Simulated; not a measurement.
# SrZrO3, a composed functional: a self-consistent calculation at fixed positions

Program: an electronic-structure code (development build), plane waves with its own PAW datasets. The cell is disordered. It was generated, and needn't be a real material.

## Input

Lengths are in Å, energies in eV and positions fractional. Keys for the starting density, mixing and convergence are left out.

```yaml
crystal:
  lattice:
    - [4.072177, 1.489233, 0.864162]
    - [-0.19867, 4.336174, 0.077517]
    - [-0.518669, 0.545944, 4.281279]
  atoms:
    - { symbol: Sr, position: [0.393424, 0.387369, 0.629163] }
    - { symbol: Zr, position: [0.036979, 0.047603, 0.247827] }
    - { symbol: O, position: [0.504926, 0.643119, 0.073257] }
    - { symbol: O, position: [0.937053, 0.858797, 0.789347] }
    - { symbol: O, position: [0.538969, 0.087649, 0.14408] }
kpoints:
  mp_grid: { grid: [4, 5, 4], shift: [0.0, 0.5, 0.0] }
magnetization:
  spin_polarized: false
scf:
  occupations: { method: fermi_dirac }
  lower_state_search: "off"
hamiltonian:
  pseudopotentials: { kind: paw }
  xc: { exchange: r2scan, correlation: pbesol }
basis:
  ecutwfc: 500
```

## Result

- Free energy: -9473.2813 eV per cell, -1894.6563 eV per atom (its zero depends on the PAW datasets)
- Energy extrapolated to zero smearing: -9473.2475 eV per cell
- Valence electrons: 40
- k-points at the start of the run: 42
- Spin: not polarised

Electrons near each atom are the smooth valence density's integral over a sphere (radii in Å: Sr 1.40, Zr 1.40, O 0.95). The spheres may overlap, only waves up to 11 Å⁻¹ are summed, and the values aren't ionic charges.

| Atom | Electrons |
|---|---|
| Sr 1 | 8.16 |
| Zr 2 | 9.76 |
| O 3 | 5.51 |
| O 4 | 5.56 |
| O 5 | 5.63 |

Long-wave Fourier components of the smooth valence density, as the integral over the cell of the density times exp(-iG·r), in electrons:

| h k l | d, Å | Re | Im |
|---|---|---|---|
| 0 0 1 | 4.283 | 5.02 | -4.65 |
| 1 0 0 | 4.205 | -2.97 | -2.32 |
| 0 1 0 | 4.116 | 7.09 | -0.79 |
| 1 1 0 | 3.477 | 7.83 | 6.40 |
| 0 1 1 | 3.159 | -0.18 | -2.63 |
| 1 0 1 | 3.138 | -3.24 | 4.41 |
| 1 1 1 | 2.957 | -9.11 | -5.04 |
| 1 0 -1 | 2.880 | -3.06 | 1.72 |
| 0 1 -1 | 2.807 | 5.95 | 10.9 |
| 1 -1 0 | 2.595 | 11.1 | 0.04 |
| 1 1 -1 | 2.500 | 8.11 | -1.41 |
| 1 -1 -1 | 2.241 | -3.65 | -1.47 |
| 1 -1 1 | 2.199 | 0.90 | 3.99 |
| 0 0 2 | 2.142 | -5.75 | -7.03 |

This state isn't known to be the ground state.
